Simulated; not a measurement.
# TbN, r2SCAN +U with spin-orbit coupling: a self-consistent calculation at fixed positions

Program: an electronic-structure code (development build), plane waves with its own PAW datasets. The cell is a known structure type with other elements put in, at an estimated volume. It was generated, and needn't be a real material.

## Input

Lengths are in Å, energies in eV and positions fractional. Keys for the starting density, mixing and convergence are left out.

```yaml
crystal:
  lattice:
    - [0.0, 2.40088575, 2.40088575]
    - [2.40088575, 0.0, 2.40088575]
    - [2.40088575, 2.40088575, 0.0]
  atoms:
    - { symbol: Tb, position: [0.0, 0.0, 0.0] }
    - { symbol: "N", position: [0.5, 0.5, 0.5] }
kpoints:
  mp_grid: { grid: [6, 6, 6], shift: [0.0, 0.0, 0.0] }
magnetization:
  noncollinear: true
  spin_orbit: true
scf:
  occupations: { method: fermi_dirac, width: 0.0178 }
hamiltonian:
  pseudopotentials: { kind: paw_fr }
  xc: r2scan
  hubbard:
    projectors: all-electron-ortho-atomic
    sites: [{ species: Tb, l: f, u_eff: 4.99 }]
basis:
  ecutwfc: 500
```

## Result

- Free energy: -10319.6991 eV per cell, -5159.8495 eV per atom (its zero depends on the PAW datasets)
- Energy extrapolated to zero smearing: -10319.6988 eV per cell
- Valence electrons: 24
- k-points at the start of the run: 112 (the crystal's symmetry wasn't imposed)
- Spin: spinor wavefunctions, with every site's spin moment under 0.01 μB

Electrons near each atom are the smooth valence density's integral over a sphere (radii in Å: Tb 1.40, N 1.02). The spheres may overlap, only waves up to 11 Å⁻¹ are summed, and the values aren't ionic charges.

| Atom | Electrons |
|---|---|
| Tb 1 | 16.98 |
| N 2 | 4.94 |

Eigenvalues of the Hubbard occupation matrices (spin and orbital together):

- Tb 1 4f: 0.01 0.01 0.02 0.02 0.02 0.02 0.99 0.99 1.00 1.00 1.00 1.00 1.00 1.00

Long-wave Fourier components of the smooth valence density, as its integral over the cell times exp(-iG·r), in electrons:

| h k l | d, Å | Re | Im |
|---|---|---|---|
| 0 0 1 | 2.772 | 7.52 | 0.00 |
| 0 1 0 | 2.772 | 7.52 | 0.00 |
| 1 0 0 | 2.772 | 7.52 | 0.00 |
| 1 1 1 | 2.772 | 7.51 | 0.00 |
| 0 1 1 | 2.401 | 12.3 | 0.00 |
| 1 0 1 | 2.401 | 12.3 | 0.00 |
| 1 1 0 | 2.401 | 12.3 | 0.00 |
| 0 1 -1 | 1.698 | 7.24 | 0.00 |
| 1 0 -1 | 1.698 | 7.24 | 0.00 |
| 1 1 2 | 1.698 | 7.26 | 0.00 |
| 1 2 1 | 1.698 | 7.26 | 0.00 |
| 1 -1 0 | 1.698 | 7.24 | 0.00 |
| 2 1 1 | 1.698 | 7.26 | 0.00 |
| 0 1 2 | 1.448 | 3.37 | 0.00 |

A later search on this cell and these settings reached a state 2918 meV per atom lower, so the state above isn't the ground state. An open f shell has many self-consistent states, and a run often ends in a higher one.
